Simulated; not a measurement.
# NaO2Fe, r2SCAN0: a self-consistent calculation at fixed positions

Program: an electronic-structure code (development build), plane waves with its own PAW datasets. The cell is a known structure type with other elements put in, at an estimated volume. It was generated, and needn't be a real material.

## Input

Lengths are in Å, energies in eV and positions fractional. Keys for the starting density, mixing and convergence are left out.

```yaml
crystal:
  lattice:
    - [3.056043, 0.0, 0.0]
    - [-1.528021, 2.646614, 0.0]
    - [0.0, -1.764406, 5.107216]
  atoms:
    - { symbol: Na, position: [0.0, 0.0, 0.0] }
    - { symbol: O, position: [0.234, 0.468, 0.702] }
    - { symbol: O, position: [0.766, 0.532, 0.298] }
    - { symbol: Fe, position: [0.5, 0.0, 0.5], spin: 4.0 }
kpoints:
  mp_grid: { grid: [7, 7, 4], shift: [0, 0, 0] }
magnetization:
  spin_polarized: true
scf:
  occupations: { method: fermi_dirac }
hamiltonian:
  pseudopotentials: { kind: paw }
  xc: r2scan0
basis:
  ecutwfc: 500
```

## Result

- Free energy: -7111.1023 eV per cell, -1777.7756 eV per atom (its zero depends on the PAW datasets)
- Energy extrapolated to zero smearing: -7111.1023 eV per cell
- Valence electrons: 37
- k-points at the start of the run: 60
- Spin: collinear
- Total spin moment of the cell: about 5.0 μB

Electrons near each atom are the smooth valence density's integral over a sphere (radii in Å: Na 1.40, O 0.95, Fe 1.40). The spheres may overlap, only waves up to 11 Å⁻¹ are summed, and the values aren't ionic charges. The spin moments are the program's own, from other spheres that don't overlap.

| Atom | Electrons | Spin moment, μB |
|---|---|---|
| Na 1 | 8.61 | 0.00 |
| O 2 | 5.79 | 0.31 |
| O 3 | 5.79 | 0.31 |
| Fe 4 | 15.64 | 4.13 |

Long-wave Fourier components of the smooth valence density, as its integral over the cell times exp(-iG·r), in electrons:

| h k l | d, Å | Re | Im |
|---|---|---|---|
| 0 0 1 | 5.107 | -9.12 | 0.00 |
| 1 0 0 | 2.608 | -3.10 | 0.00 |
| 1 -1 0 | 2.608 | -3.10 | 0.00 |
| 0 1 -1 | 2.608 | -3.10 | 0.00 |
| 0 0 2 | 2.554 | 9.65 | 0.00 |
| 1 0 -1 | 2.502 | 8.30 | 0.00 |
| 0 1 0 | 2.502 | 8.30 | 0.00 |
| 1 -1 1 | 2.502 | 8.30 | 0.00 |
| 1 0 1 | 2.177 | 21.0 | 0.00 |
| 0 1 -2 | 2.177 | 21.0 | 0.00 |
| 1 -1 -1 | 2.177 | 21.0 | 0.00 |
| 1 0 -2 | 2.003 | -0.07 | 0.00 |
| 0 1 1 | 2.003 | -0.07 | 0.00 |
| 1 -1 2 | 2.003 | -0.07 | 0.00 |

This state isn't known to be the ground state. A hybrid can settle in a wrong state on a partly filled d or f shell, so these values are doubtful.
